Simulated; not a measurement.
# VF3K, PBE: a self-consistent calculation at fixed positions

Program: an electronic-structure code (development build), plane waves with its own PAW datasets. The cell matches entry 4344527 of the Crystallography Open Database, at 1.037 times its volume per atom.

## Input

Lengths are in Å, energies in eV and positions fractional. Keys for the starting density, mixing and convergence are left out.

```yaml
crystal:
  lattice:
    - [4.181168, 0.0, 0.0]
    - [0.0, 4.181168, 0.0]
    - [0.0, 0.0, 4.181168]
  atoms:
    - { symbol: V, position: [0.5, 0.5, 0.5] }
    - { symbol: F, position: [0.5, 0.5, 0.0] }
    - { symbol: F, position: [0.0, 0.5, 0.5] }
    - { symbol: F, position: [0.5, 0.0, 0.5] }
    - { symbol: K, position: [0.0, 0.0, 0.0] }
kpoints:
  mp_grid: { grid: [4, 4, 4], shift: [0.0, 0.0, 0.0] }
magnetization:
  spin_polarized: false
scf:
  occupations: { method: fermi_dirac }
  lower_state_search: "off"
hamiltonian:
  pseudopotentials: { kind: paw }
  xc: pbe
basis:
  ecutwfc: 420
```

## Result

- Free energy: -6878.6637 eV per cell, -1375.7327 eV per atom (its zero depends on the PAW datasets)
- Energy extrapolated to zero smearing: -6878.5446 eV per cell
- Valence electrons: 43
- k-points at the start of the run: 10
- Spin: not polarised

Electrons near each atom are the smooth valence density's integral over a sphere (radii in Å: V 1.40, F 0.96, K 1.40). The spheres may overlap, only waves up to 11 Å⁻¹ are summed, and the values aren't ionic charges.

| Atom | Electrons |
|---|---|
| V 1 | 12.26 |
| F 2 | 6.71 |
| F 3 | 6.71 |
| F 4 | 6.71 |
| K 5 | 7.82 |

Long-wave Fourier components of the smooth valence density, as its integral over the cell times exp(-iG·r), in electrons:

| h k l | d, Å | Re | Im |
|---|---|---|---|
| 0 0 1 | 4.181 | -9.87 | 0.00 |
| 0 1 0 | 4.181 | -9.87 | 0.00 |
| 1 0 0 | 4.181 | -9.87 | 0.00 |
| 0 1 1 | 2.957 | 7.80 | 0.00 |
| 0 1 -1 | 2.957 | 7.80 | 0.00 |
| 1 0 1 | 2.957 | 7.80 | 0.00 |
| 1 0 -1 | 2.957 | 7.80 | 0.00 |
| 1 1 0 | 2.957 | 7.80 | 0.00 |
| 1 -1 0 | 2.957 | 7.80 | 0.00 |
| 1 1 1 | 2.414 | 11.2 | 0.00 |
| 1 1 -1 | 2.414 | 11.2 | 0.00 |
| 1 -1 1 | 2.414 | 11.2 | 0.00 |
| 1 -1 -1 | 2.414 | 11.2 | 0.00 |
| 0 0 2 | 2.091 | 21.8 | 0.00 |

This state isn't known to be the ground state.
